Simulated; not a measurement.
# Hg2P2O8Li, a composed functional: a self-consistent calculation at fixed positions

Program: an electronic-structure code (development build), plane waves with its own PAW datasets. The cell is a crystal's, with a point defect. It was generated, and needn't be a real material.

## Input

Lengths are in Å, energies in eV and positions fractional. Keys for the starting density, mixing and convergence are left out.

```yaml
crystal:
  lattice:
    - [4.489445, 0.168138, 0.09236]
    - [0.168138, 4.622728, -0.012566]
    - [0.161844, -0.02202, 8.301909]
  atoms:
    - { symbol: Hg, position: [0.505383, 0.998839, 0.165892] }
    - { symbol: Hg, position: [0.021758, 0.487857, 0.83459] }
    - { symbol: P, position: [0.970335, 0.498384, 0.265766] }
    - { symbol: P, position: [0.483703, 0.008864, 0.738266] }
    - { symbol: O, position: [0.178861, 0.311291, 0.133148] }
    - { symbol: O, position: [0.330254, 0.804695, 0.850164] }
    - { symbol: O, position: [0.813983, 0.698719, 0.14761] }
    - { symbol: O, position: [0.677417, 0.182151, 0.860215] }
    - { symbol: O, position: [0.206903, 0.695497, 0.372603] }
    - { symbol: O, position: [0.686552, 0.773281, 0.620338] }
    - { symbol: O, position: [0.812799, 0.312369, 0.376256] }
    - { symbol: O, position: [0.335371, 0.202105, 0.638326] }
    - { symbol: Li, position: [2.5e-05, 0.995882, 0.494241] }
kpoints:
  mp_grid: { grid: [4, 4, 2], shift: [0.0, 0.0, 0.0] }
magnetization:
  spin_polarized: false
scf:
  occupations: { method: fermi_dirac }
  lower_state_search: "off"
hamiltonian:
  pseudopotentials: { kind: paw }
  xc: { exchange: r2scan, correlation: pbe }
total_charge: 1
basis:
  ecutwfc: 500
```

## Result

- Free energy: -33927.9196 eV per cell, -2609.8400 eV per atom (its zero depends on the PAW datasets)
- Energy extrapolated to zero smearing: -33927.7822 eV per cell
- Valence electrons: 100
- k-points at the start of the run: 20
- Spin: not polarised

Electrons near each atom are the smooth valence density's integral over a sphere (radii in Å: Hg 1.40, P 1.39, O 0.95, Li 1.40). The spheres may overlap, only waves up to 11 Å⁻¹ are summed, and the values aren't ionic charges.

| Atom | Electrons |
|---|---|
| Hg 1 | 18.68 |
| Hg 2 | 18.31 |
| P 3 | 9.12 |
| P 4 | 9.94 |
| O 5 | 5.82 |
| O 6 | 5.90 |
| O 7 | 6.00 |
| O 8 | 5.77 |
| O 9 | 5.60 |
| O 10 | 5.63 |
| O 11 | 5.92 |
| O 12 | 6.03 |
| Li 13 | 3.37 |

Long-wave Fourier components of the smooth valence density, as its integral over the cell times exp(-iG·r), in electrons:

| h k l | d, Å | Re | Im |
|---|---|---|---|
| 0 0 1 | 8.297 | 13.6 | 0.29 |
| 0 1 0 | 4.613 | 1.07 | -0.75 |
| 1 0 0 | 4.478 | 0.12 | -1.08 |
| 0 0 2 | 4.148 | -22.8 | 0.34 |
| 0 1 -1 | 4.045 | -2.46 | 9.52 |
| 0 1 1 | 4.019 | 0.81 | -12.3 |
| 1 0 1 | 4.009 | 1.68 | 6.67 |
| 1 0 -1 | 3.876 | -4.75 | -9.20 |
| 1 1 0 | 3.339 | -33.6 | 0.23 |
| 1 1 1 | 3.124 | -16.5 | 1.55 |
| 1 0 2 | 3.106 | 4.58 | 23.5 |
| 1 -1 0 | 3.100 | -31.1 | 2.81 |
| 0 1 -2 | 3.096 | 0.32 | 21.5 |
| 0 1 2 | 3.073 | 2.28 | -21.2 |

This state isn't known to be the ground state.
